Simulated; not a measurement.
# Nd2NO3Al, r2SCAN: a self-consistent calculation at fixed positions

Program: an electronic-structure code (development build), plane waves with its own PAW datasets. The cell is disordered. It was generated, and needn't be a real material.

## Input

Lengths are in Å, energies in eV and positions fractional. Keys for the starting density, mixing and convergence are left out.

```yaml
crystal:
  lattice:
    - [4.217087, -0.25653, 0.149606]
    - [-0.288633, 4.835775, 0.16228]
    - [-0.441004, 0.461873, 4.431263]
  atoms:
    - { symbol: Nd, position: [0.789544, 0.809146, 0.090868] }
    - { symbol: "N", position: [0.230161, 0.178569, 0.010363] }
    - { symbol: O, position: [0.901671, 0.793673, 0.601763] }
    - { symbol: O, position: [0.733581, 0.492467, 0.558407] }
    - { symbol: Al, position: [0.264618, 0.562762, 0.366779] }
    - { symbol: O, position: [0.910741, 0.23715, 0.752243] }
    - { symbol: Nd, position: [0.398203, 0.063383, 0.539112] }
kpoints:
  mp_grid: { grid: [4, 4, 4], shift: [0.5, 0.0, 0.0] }
magnetization:
  spin_polarized: false
scf:
  occupations: { method: gaussian, width: 0.0381 }
  lower_state_search: standard
hamiltonian:
  pseudopotentials: { kind: paw }
  xc: r2scan
basis:
  ecutwfc: 500
```

## Result

- Free energy: -17308.4752 eV per cell, -2472.6393 eV per atom (its zero depends on the PAW datasets)
- Energy extrapolated to zero smearing: -17308.4708 eV per cell
- Valence electrons: 54
- k-points at the start of the run: 32
- Spin: not polarised

Electrons near each atom are the smooth valence density's integral over a sphere (radii in Å: Nd 1.40, N 1.02, O 0.95, Al 1.40). The spheres may overlap, only waves up to 11 Å⁻¹ are summed, and the values aren't ionic charges.

| Atom | Electrons |
|---|---|
| Nd 1 | 11.93 |
| N 2 | 4.69 |
| O 3 | 5.77 |
| O 4 | 5.74 |
| Al 5 | 2.48 |
| O 6 | 5.64 |
| Nd 7 | 11.97 |

Long-wave Fourier components of the smooth valence density, as its integral over the cell times exp(-iG·r), in electrons:

| h k l | d, Å | Re | Im |
|---|---|---|---|
| 0 1 0 | 4.769 | 9.99 | 1.76 |
| 0 0 1 | 4.425 | -6.88 | 5.91 |
| 1 0 0 | 4.192 | 3.23 | 8.62 |
| 0 1 1 | 3.487 | 7.80 | 2.05 |
| 1 -1 0 | 3.336 | 8.65 | -9.45 |
| 1 0 -1 | 3.128 | 6.62 | -3.23 |
| 0 1 -1 | 3.045 | -5.11 | 1.25 |
| 1 1 0 | 2.989 | -12.4 | -2.82 |
| 1 0 1 | 2.965 | 2.67 | 3.48 |
| 1 -1 -1 | 2.859 | 7.07 | 14.7 |
| 1 1 1 | 2.532 | 3.33 | 5.66 |
| 1 -1 1 | 2.504 | 7.49 | 5.86 |
| 1 1 -1 | 2.425 | -4.36 | -0.24 |
| 0 2 0 | 2.384 | -5.06 | -0.37 |

This state isn't known to be the ground state.
